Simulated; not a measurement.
# CoSb2O6, PBE: a self-consistent calculation at fixed positions

Program: an electronic-structure code (development build), plane waves with its own PAW datasets. The cell is a crystal's, with a point defect. It was generated, and needn't be a real material.

## Input

Lengths are in Å, energies in eV and positions fractional. Keys for the starting density, mixing and convergence are left out.

```yaml
crystal:
  lattice:
    - [2.439231, 4.329474, -0.013358]
    - [-2.348178, 4.276904, -0.046646]
    - [0.033772, -0.035148, 5.035927]
  atoms:
    - { symbol: Co, position: [0.998112, 0.99384, 0.987156], spin: 3.0 }
    - { symbol: Sb, position: [0.327263, 0.335052, 0.469687] }
    - { symbol: Sb, position: [0.688812, 0.653585, 0.508458] }
    - { symbol: O, position: [0.408298, 0.621803, 0.297312] }
    - { symbol: O, position: [0.006321, 0.360815, 0.340863] }
    - { symbol: O, position: [0.586401, 0.995113, 0.284652] }
    - { symbol: O, position: [0.968501, 0.633119, 0.713202] }
    - { symbol: O, position: [0.625598, 0.373074, 0.687505] }
    - { symbol: O, position: [0.392171, 0.995009, 0.710893] }
kpoints:
  mp_grid: { grid: [4, 4, 4], shift: [0.5, 0.5, 0.0] }
magnetization:
  spin_polarized: true
scf:
  occupations: { method: gaussian, width: 0.0419 }
hamiltonian:
  pseudopotentials: { kind: paw }
  xc: pbe
total_charge: 1
basis:
  ecutwfc: 420
```

## Result

- Free energy: -21493.7974 eV per cell, -2388.1997 eV per atom (its zero depends on the PAW datasets)
- Energy extrapolated to zero smearing: -21493.7972 eV per cell
- Valence electrons: 82
- k-points at the start of the run: 32
- Spin: collinear
- Total spin moment of the cell: about 4.0 μB

Electrons near each atom are the smooth valence density's integral over a sphere (radii in Å: Co 1.39, Sb 1.40, O 0.95). The spheres may overlap, only waves up to 11 Å⁻¹ are summed, and the values aren't ionic charges. The spin moments are the program's own, from other spheres that don't overlap.

| Atom | Electrons | Spin moment, μB |
|---|---|---|
| Co 1 | 15.34 | 2.86 |
| Sb 2 | 15.65 | 0.00 |
| Sb 3 | 16.53 | 0.01 |
| O 4 | 5.89 | 0.15 |
| O 5 | 6.24 | 0.06 |
| O 6 | 5.99 | 0.10 |
| O 7 | 5.96 | 0.13 |
| O 8 | 5.86 | 0.17 |
| O 9 | 5.80 | 0.29 |

Long-wave Fourier components of the smooth valence density, as its integral over the cell times exp(-iG·r), in electrons:

| h k l | d, Å | Re | Im |
|---|---|---|---|
| 0 0 1 | 5.035 | -19.1 | 0.13 |
| 1 1 0 | 4.302 | -3.64 | -1.69 |
| 1 0 0 | 4.222 | -1.44 | 1.78 |
| 0 1 0 | 4.145 | -1.51 | 0.21 |
| 1 1 -1 | 3.294 | 23.3 | 1.22 |
| 1 1 1 | 3.248 | 24.1 | 3.55 |
| 1 0 1 | 3.244 | 17.5 | 2.49 |
| 0 1 -1 | 3.230 | 27.1 | 0.91 |
| 1 0 -1 | 3.227 | 24.2 | -4.17 |
| 0 1 1 | 3.171 | 22.5 | 3.36 |
| 0 0 2 | 2.518 | 7.48 | 4.97 |
| 2 1 0 | 2.484 | 15.7 | 0.23 |
| 1 2 0 | 2.437 | 14.4 | 0.92 |
| 1 -1 0 | 2.393 | 15.5 | -2.03 |

This state isn't known to be the ground state.
